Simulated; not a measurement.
# Cd6Sb2S6, a composed functional: a self-consistent calculation at fixed positions

Program: an electronic-structure code (development build), plane waves with its own PAW datasets. The cell is a known structure type with other elements put in, at an estimated volume. It was generated, and needn't be a real material.

## Input

Lengths are in Å, energies in eV and positions fractional. Keys for the starting density, mixing and convergence are left out.

```yaml
crystal:
  lattice:
    - [5.679911, 3.2793, 3.044673]
    - [-5.679911, 3.2793, 3.044673]
    - [0.0, -6.558599, 3.044673]
  atoms:
    - { symbol: Cd, position: [0.4749, 0.2908, 0.9276] }
    - { symbol: Cd, position: [0.9276, 0.4749, 0.2908] }
    - { symbol: Cd, position: [0.2908, 0.9276, 0.4749] }
    - { symbol: Cd, position: [0.4276, 0.7908, 0.9749] }
    - { symbol: Cd, position: [0.7908, 0.9749, 0.4276] }
    - { symbol: Cd, position: [0.9749, 0.4276, 0.7908] }
    - { symbol: Sb, position: [0.0, 0.0, 0.0] }
    - { symbol: Sb, position: [0.5, 0.5, 0.5] }
    - { symbol: S, position: [0.5887, 0.2558, 0.2835] }
    - { symbol: S, position: [0.2835, 0.5887, 0.2558] }
    - { symbol: S, position: [0.2558, 0.2835, 0.5887] }
    - { symbol: S, position: [0.7835, 0.7558, 0.0887] }
    - { symbol: S, position: [0.7558, 0.0887, 0.7835] }
    - { symbol: S, position: [0.0887, 0.7835, 0.7558] }
kpoints:
  mp_grid: { grid: [3, 3, 3], shift: [0.0, 0.0, 0.0] }
magnetization:
  spin_polarized: false
scf:
  occupations: { method: methfessel_paxton, width: 0.0738 }
  lower_state_search: "off"
hamiltonian:
  pseudopotentials: { kind: paw }
  xc: { exchange: r2scan, correlation: pbesol }
basis:
  ecutwfc: 500
```

## Result

- Free energy: -68129.4318 eV per cell, -4866.3880 eV per atom (its zero depends on the PAW datasets)
- Energy extrapolated to zero smearing: -68129.4305 eV per cell
- Valence electrons: 186
- k-points at the start of the run: 6
- Spin: not polarised

Electrons near each atom are the smooth valence density's integral over a sphere (radii in Å: Cd 1.40, Sb 1.40, S 1.32). The spheres may overlap, only waves up to 11 Å⁻¹ are summed, and the values aren't ionic charges.

| Atom | Electrons |
|---|---|
| Cd 1 | 18.63 |
| Cd 2 | 18.63 |
| Cd 3 | 18.63 |
| Cd 4 | 18.63 |
| Cd 5 | 18.63 |
| Cd 6 | 18.63 |
| Sb 7 | 13.20 |
| Sb 8 | 13.20 |
| S 9 | 5.40 |
| S 10 | 5.40 |
| S 11 | 5.40 |
| S 12 | 5.40 |
| S 13 | 5.40 |
| S 14 | 5.40 |

Long-wave Fourier components of the smooth valence density, as its integral over the cell times exp(-iG·r), in electrons:

| h k l | d, Å | Re | Im |
|---|---|---|---|
| 0 1 -1 | 5.680 | -15.9 | 0.00 |
| 1 0 -1 | 5.680 | -15.9 | 0.00 |
| 1 -1 0 | 5.680 | -15.9 | 0.00 |
| 0 1 1 | 4.142 | 7.34 | -3.96 |
| 1 0 1 | 4.142 | 7.34 | -3.96 |
| 1 1 0 | 4.142 | 7.34 | -3.96 |
| 1 -2 0 | 3.444 | 37.1 | 17.9 |
| 2 -1 0 | 3.444 | -37.1 | 17.9 |
| 0 1 -2 | 3.444 | 37.1 | 17.9 |
| 0 2 -1 | 3.444 | -37.1 | 17.9 |
| 1 0 -2 | 3.444 | -37.1 | -17.9 |
| 2 0 -1 | 3.444 | 37.1 | -17.9 |
| 0 0 2 | 3.347 | 29.8 | 43.0 |
| 0 2 0 | 3.347 | 29.8 | 43.0 |

This state isn't known to be the ground state.
